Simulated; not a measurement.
# Nb2Cu3Se2O2, PBE +U: a self-consistent calculation at fixed positions

Program: an electronic-structure code (development build), plane waves with its own PAW datasets. The cell is a known structure type with other elements put in, then strained and with its atoms displaced. It was generated, and needn't be a real material.

## Input

Lengths are in Å, energies in eV and positions fractional. Keys for the starting density, mixing and convergence are left out.

```yaml
crystal:
  lattice:
    - [0.019056, 3.72447, -0.017639]
    - [3.724561, 0.019056, 0.021829]
    - [1.821085, 1.91275, -8.510309]
  atoms:
    - { symbol: Nb, position: [0.608525, 0.58855, 0.813644], spin: 1.0 }
    - { symbol: Nb, position: [0.401137, 0.411187, 0.183391], spin: -1.0 }
    - { symbol: Cu, position: [0.006387, 0.98961, 0.997541], spin: 1.0 }
    - { symbol: Se, position: [0.173306, 0.168016, 0.660952] }
    - { symbol: Se, position: [0.83006, 0.823742, 0.341015] }
    - { symbol: Cu, position: [0.233168, 0.749823, 0.502071], spin: -1.0 }
    - { symbol: Cu, position: [0.751219, 0.256304, 0.497115], spin: 1.0 }
    - { symbol: O, position: [0.998525, 0.492325, 0.999098] }
    - { symbol: O, position: [0.499573, 0.995864, 0.001127] }
kpoints:
  mp_grid: { grid: [5, 5, 2], shift: [0.5, 0.5, 0.0] }
magnetization:
  spin_polarized: true
scf:
  occupations: { method: fermi_dirac }
hamiltonian:
  pseudopotentials: { kind: paw }
  xc: pbe
  hubbard:
    projectors: atomic
    sites:
      - { species: Cu, l: d, u_eff: 2.86 }
      - { species: Nb, l: d, u_eff: 0.72 }
basis:
  ecutwfc: 420
```

## Result

- Free energy: -41045.8421 eV per cell, -4560.6491 eV per atom (its zero depends on the PAW datasets)
- Energy extrapolated to zero smearing: -41045.7428 eV per cell
- Valence electrons: 127
- k-points at the start of the run: 26
- Spin: collinear
- Total spin moment of the cell: about 0.1 μB

Electrons near each atom are the smooth valence density's integral over a sphere (radii in Å: Nb 1.40, Cu 1.40, Se 1.40, O 0.95). The spheres may overlap, only waves up to 11 Å⁻¹ are summed, and the values aren't ionic charges. The spin moments are the program's own, from other spheres that don't overlap.

| Atom | Electrons | Spin moment, μB |
|---|---|---|
| Nb 1 | 11.12 | 1.13 |
| Nb 2 | 11.11 | -1.05 |
| Cu 3 | 19.96 | 0.00 |
| Se 4 | 15.48 | 0.00 |
| Se 5 | 15.52 | 0.00 |
| Cu 6 | 19.24 | 0.00 |
| Cu 7 | 19.24 | 0.00 |
| O 8 | 5.70 | 0.00 |
| O 9 | 5.70 | 0.00 |

Long-wave Fourier components of the smooth valence density, as its integral over the cell times exp(-iG·r), in electrons:

| h k l | d, Å | Re | Im |
|---|---|---|---|
| 0 0 1 | 8.512 | -13.5 | 0.37 |
| 0 0 2 | 4.256 | 36.2 | 0.56 |
| 0 1 0 | 3.647 | 12.6 | 1.22 |
| 1 0 1 | 3.646 | 12.1 | -0.26 |
| 1 0 0 | 3.631 | 16.1 | -0.23 |
| 0 1 1 | 3.629 | 14.4 | 1.19 |
| 0 1 -1 | 3.131 | -4.29 | -0.05 |
| 1 0 2 | 3.127 | -5.29 | 0.53 |
| 1 0 -1 | 3.100 | -6.17 | -0.98 |
| 0 1 2 | 3.097 | -4.42 | 0.94 |
| 0 0 3 | 2.837 | 3.06 | -0.32 |
| 1 1 1 | 2.647 | 9.88 | -0.74 |
| 1 -1 0 | 2.620 | 9.60 | -4.14 |
| 1 1 0 | 2.529 | 25.4 | 0.52 |

This state isn't known to be the ground state.
